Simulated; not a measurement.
# F6Rb2Co, PBE: a self-consistent calculation at fixed positions

Program: an electronic-structure code (development build), plane waves with its own PAW datasets. The cell is strained, with displaced atoms. It was generated, and needn't be a real material.

## Input

Lengths are in Å, energies in eV and positions fractional. Keys for the starting density, mixing and convergence are left out.

```yaml
crystal:
  lattice:
    - [0.061442, 4.295228, 4.237645]
    - [4.310323, 0.030725, 4.268362]
    - [4.30348, 4.319103, 0.037568]
  atoms:
    - { symbol: F, position: [0.813796, 0.190925, 0.191193] }
    - { symbol: F, position: [0.194575, 0.808918, 0.192313] }
    - { symbol: F, position: [0.201122, 0.806957, 0.801884] }
    - { symbol: F, position: [0.805801, 0.193374, 0.807866] }
    - { symbol: F, position: [0.193854, 0.196291, 0.8] }
    - { symbol: F, position: [0.800428, 0.806912, 0.202395] }
    - { symbol: Rb, position: [0.24745, 0.249329, 0.253504] }
    - { symbol: Rb, position: [0.748978, 0.756816, 0.749617] }
    - { symbol: Co, position: [0.998417, 0.002506, 0.001349] }
kpoints:
  mp_grid: { grid: [4, 4, 4], shift: [0.5, 0.0, 0.0] }
magnetization:
  spin_polarized: false
scf:
  occupations: { method: fermi_dirac }
  lower_state_search: "off"
hamiltonian:
  pseudopotentials: { kind: paw }
  xc: pbe
basis:
  ecutwfc: 420
```

## Result

- Free energy: -16513.1082 eV per cell, -1834.7898 eV per atom (its zero depends on the PAW datasets)
- Energy extrapolated to zero smearing: -16512.9753 eV per cell
- Valence electrons: 77
- k-points at the start of the run: 32
- Spin: not polarised

Electrons near each atom are the smooth valence density's integral over a sphere (radii in Å: F 0.96, Rb 1.40, Co 1.39). The spheres may overlap, only waves up to 11 Å⁻¹ are summed, and the values aren't ionic charges.

| Atom | Electrons |
|---|---|
| F 1 | 6.84 |
| F 2 | 6.80 |
| F 3 | 6.78 |
| F 4 | 6.81 |
| F 5 | 6.81 |
| F 6 | 6.80 |
| Rb 7 | 7.47 |
| Rb 8 | 7.47 |
| Co 9 | 21.90 |

Long-wave Fourier components of the smooth valence density, as its integral over the cell times exp(-iG·r), in electrons:

| h k l | d, Å | Re | Im |
|---|---|---|---|
| 1 1 1 | 4.977 | 28.2 | -0.30 |
| 0 1 0 | 4.930 | 28.5 | -0.25 |
| 0 0 1 | 4.919 | 27.3 | -0.04 |
| 1 0 0 | 4.883 | 27.8 | -0.01 |
| 1 0 1 | 4.292 | 17.9 | -0.16 |
| 0 1 1 | 4.276 | 17.9 | -0.58 |
| 1 1 0 | 4.234 | 17.7 | -0.67 |
| 1 1 2 | 3.048 | 15.1 | -0.54 |
| 1 2 1 | 3.033 | 15.2 | -0.68 |
| 2 1 1 | 3.016 | 14.9 | -0.90 |
| 0 1 -1 | 3.012 | 14.7 | -0.26 |
| 1 -1 0 | 3.010 | 15.1 | 1.27 |
| 1 0 -1 | 2.985 | 14.4 | 0.74 |
| 2 1 2 | 2.598 | 10.0 | -0.16 |

This state isn't known to be the ground state.
